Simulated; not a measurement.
# Mo4Se8In, r2SCAN: a self-consistent calculation at fixed positions

Program: an electronic-structure code (development build), plane waves with its own PAW datasets. The cell is a known structure type with other elements put in, at an estimated volume. It was generated, and needn't be a real material.

## Input

Lengths are in Å, energies in eV and positions fractional. Keys for the starting density, mixing and convergence are left out.

```yaml
crystal:
  lattice:
    - [0.0, 7.329296, 0.0]
    - [3.696546, -3.664648, 5.204688]
    - [3.696546, 3.664648, -5.204688]
  atoms:
    - { symbol: Mo, position: [0.703, 0.892, 0.108] }
    - { symbol: Mo, position: [0.081, 0.892, 0.108] }
    - { symbol: Mo, position: [0.099, 0.886, 0.688] }
    - { symbol: Mo, position: [0.099, 0.312, 0.114] }
    - { symbol: Se, position: [0.401, 0.138, 0.862] }
    - { symbol: Se, position: [0.875, 0.138, 0.862] }
    - { symbol: Se, position: [0.864, 0.15, 0.422] }
    - { symbol: Se, position: [0.864, 0.578, 0.85] }
    - { symbol: Se, position: [0.92, 0.637, 0.363] }
    - { symbol: Se, position: [0.354, 0.637, 0.363] }
    - { symbol: Se, position: [0.365, 0.638, 0.908] }
    - { symbol: Se, position: [0.365, 0.092, 0.362] }
    - { symbol: In, position: [0.5, 0.5, 0.5] }
kpoints:
  mp_grid: { grid: [3, 3, 3], shift: [0.0, 0.5, 0.5] }
magnetization:
  spin_polarized: false
scf:
  occupations: { method: fermi_dirac }
  lower_state_search: "off"
hamiltonian:
  pseudopotentials: { kind: paw }
  xc: r2scan
basis:
  ecutwfc: 500
```

## Result

- Free energy: -69315.2381 eV per cell, -5331.9414 eV per atom (its zero depends on the PAW datasets)
- Energy extrapolated to zero smearing: -69315.1558 eV per cell
- Valence electrons: 197
- k-points at the start of the run: 8
- Spin: not polarised

Electrons near each atom are the smooth valence density's integral over a sphere (radii in Å: Mo 1.40, Se 1.40, In 1.40). The spheres may overlap, only waves up to 11 Å⁻¹ are summed, and the values aren't ionic charges.

| Atom | Electrons |
|---|---|
| Mo 1 | 12.54 |
| Mo 2 | 12.54 |
| Mo 3 | 12.62 |
| Mo 4 | 12.62 |
| Se 5 | 15.14 |
| Se 6 | 15.14 |
| Se 7 | 15.19 |
| Se 8 | 15.19 |
| Se 9 | 15.21 |
| Se 10 | 15.21 |
| Se 11 | 15.13 |
| Se 12 | 15.13 |
| In 13 | 11.71 |

Long-wave Fourier components of the smooth valence density, as its integral over the cell times exp(-iG·r), in electrons:

| h k l | d, Å | Re | Im |
|---|---|---|---|
| 0 0 1 | 6.027 | 10.3 | -9.77 |
| 0 1 0 | 6.027 | 10.3 | 9.77 |
| 1 0 0 | 5.993 | 17.3 | -10.8 |
| 1 -1 1 | 5.993 | 17.3 | 10.8 |
| 1 -1 0 | 5.205 | 5.95 | 0.00 |
| 1 0 1 | 5.205 | 5.95 | 0.00 |
| 0 1 -1 | 5.205 | 6.56 | 0.89 |
| 0 1 1 | 3.696 | 14.1 | 0.00 |
| 1 0 -1 | 3.680 | 13.8 | 0.78 |
| 1 1 0 | 3.680 | 13.8 | 0.78 |
| 1 -2 1 | 3.680 | 13.8 | -0.78 |
| 1 -1 2 | 3.680 | 13.8 | -0.78 |
| 2 -1 1 | 3.665 | 16.3 | 0.00 |
| 1 0 2 | 3.146 | -12.0 | -11.0 |

This state isn't known to be the ground state.
